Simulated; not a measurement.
# H2Al2Be, a composed functional: a self-consistent calculation at fixed positions

Program: an electronic-structure code (development build), plane waves with its own PAW datasets. The cell is a known structure type with other elements put in, then strained and with its atoms displaced. It was generated, and needn't be a real material.

## Input

Lengths are in Å, energies in eV and positions fractional. Keys for the starting density, mixing and convergence are left out.

```yaml
crystal:
  lattice:
    - [1.966664, 3.363562, 0.016003]
    - [-1.978437, 3.370359, 0.010042]
    - [0.006219, 0.015689, 4.243358]
  atoms:
    - { symbol: H, position: [0.347667, 0.316663, 0.089118] }
    - { symbol: H, position: [0.64451, 0.662058, 0.890542] }
    - { symbol: Al, position: [0.314976, 0.353658, 0.461405] }
    - { symbol: Al, position: [0.674236, 0.674339, 0.530024] }
    - { symbol: Be, position: [0.99171, 0.999533, 0.002918] }
kpoints:
  mp_grid: { grid: [3, 3, 3], shift: [0, 0, 0] }
magnetization:
  spin_polarized: false
scf:
  occupations: { method: fermi_dirac }
hamiltonian:
  pseudopotentials: { kind: paw }
  xc: { exchange: pbesol, correlation: pbesol, exx: { coeff: 0.428 } }
basis:
  ecutwfc: 420
```

## Result

The hybrid ran on the mesh above. Its free energy and density were then corrected to a 5×5×4 mesh, by adding the change that a PBEsol run showed between the two meshes.

- Free energy: -1181.9471 eV per cell, -236.3894 eV per atom (its zero depends on the PAW datasets)
- Valence electrons: 10
- k-points at the start of the run: 14
- Spin: not polarised

Electrons near each atom are the smooth valence density's integral over a sphere (radii in Å: H 0.66, Al 1.40, Be 1.31). The spheres may overlap, only waves up to 11 Å⁻¹ are summed, and the values aren't ionic charges.

| Atom | Electrons |
|---|---|
| H 1 | 0.67 |
| H 2 | 0.69 |
| Al 3 | 2.67 |
| Al 4 | 2.71 |
| Be 5 | 1.09 |

Long-wave Fourier components of the smooth valence density, as its integral over the cell times exp(-iG·r), in electrons:

| h k l | d, Å | Re | Im |
|---|---|---|---|
| 0 0 1 | 4.243 | -0.45 | -0.01 |
| 0 1 0 | 3.409 | -1.06 | 0.03 |
| 1 0 0 | 3.399 | -1.08 | -0.01 |
| 1 1 0 | 3.367 | -0.98 | 0.00 |
| 1 0 1 | 2.661 | -1.06 | -0.11 |
| 0 1 1 | 2.659 | -0.86 | -0.15 |
| 0 1 -1 | 2.656 | 0.80 | -0.04 |
| 1 1 1 | 2.647 | 0.82 | 0.02 |
| 1 0 -1 | 2.644 | 0.50 | 0.03 |
| 1 1 -1 | 2.628 | -0.87 | -0.01 |
| 0 0 2 | 2.122 | 0.26 | 0.04 |
| 1 -1 0 | 1.972 | 0.47 | -0.10 |
| 1 2 0 | 1.954 | 0.55 | 0.17 |
| 2 1 0 | 1.948 | 0.42 | 0.11 |

This state isn't known to be the ground state.
